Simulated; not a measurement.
# SmCe, HSE06: a self-consistent calculation at fixed positions

Program: an electronic-structure code (development build), plane waves with its own PAW datasets. The cell is a known structure type with other elements put in, at an estimated volume. It was generated, and needn't be a real material.

## Input

Lengths are in Å, energies in eV and positions fractional. Keys for the starting density, mixing and convergence are left out.

```yaml
crystal:
  lattice:
    - [0.0, 3.067309, 3.067309]
    - [3.067309, 0.0, 3.067309]
    - [3.067309, 3.067309, 0.0]
  atoms:
    - { symbol: Sm, position: [0.5, 0.5, 0.5] }
    - { symbol: Ce, position: [0.0, 0.0, 0.0] }
kpoints:
  mp_grid: { grid: [3, 3, 3], shift: [0, 0, 0] }
magnetization:
  spin_polarized: false
scf:
  occupations: { method: methfessel_paxton, width: 0.0205 }
hamiltonian:
  pseudopotentials: { kind: paw }
  xc: hse06
basis:
  ecutwfc: 420
```

## Result

The hybrid ran on the mesh above. Its free energy and density were then corrected to a 5×5×5 mesh, by adding the change that a PBE run showed between the two meshes.

- Free energy: -14817.3692 eV per cell, -7408.6846 eV per atom (its zero depends on the PAW datasets)
- Valence electrons: 28
- Spin: not polarised

Electrons near each atom are the smooth valence density's integral over a sphere (radii in Å: Sm 1.40, Ce 1.40). The spheres may overlap, only waves up to 11 Å⁻¹ are summed, and the values aren't ionic charges.

| Atom | Electrons |
|---|---|
| Sm 1 | 14.03 |
| Ce 2 | 9.47 |

Long-wave Fourier components of the smooth valence density, as its integral over the cell times exp(-iG·r), in electrons:

| h k l | d, Å | Re | Im |
|---|---|---|---|
| 0 0 1 | 3.542 | -4.31 | 0.00 |
| 0 1 0 | 3.542 | -4.31 | 0.00 |
| 1 0 0 | 3.542 | -4.31 | 0.00 |
| 1 1 1 | 3.542 | -4.31 | 0.00 |
| 0 1 1 | 3.067 | 13.3 | 0.00 |
| 1 0 1 | 3.067 | 13.3 | 0.00 |
| 1 1 0 | 3.067 | 13.3 | 0.00 |
| 0 1 -1 | 2.169 | 7.91 | 0.00 |
| 1 0 -1 | 2.169 | 7.94 | 0.00 |
| 1 1 2 | 2.169 | 7.91 | 0.00 |
| 1 2 1 | 2.169 | 7.93 | 0.00 |
| 1 -1 0 | 2.169 | 7.91 | 0.00 |
| 2 1 1 | 2.169 | 7.91 | 0.00 |
| 0 1 2 | 1.850 | -3.51 | 0.00 |

A later search on this cell and these settings reached a state 19 meV per atom lower, so the state above isn't the ground state.
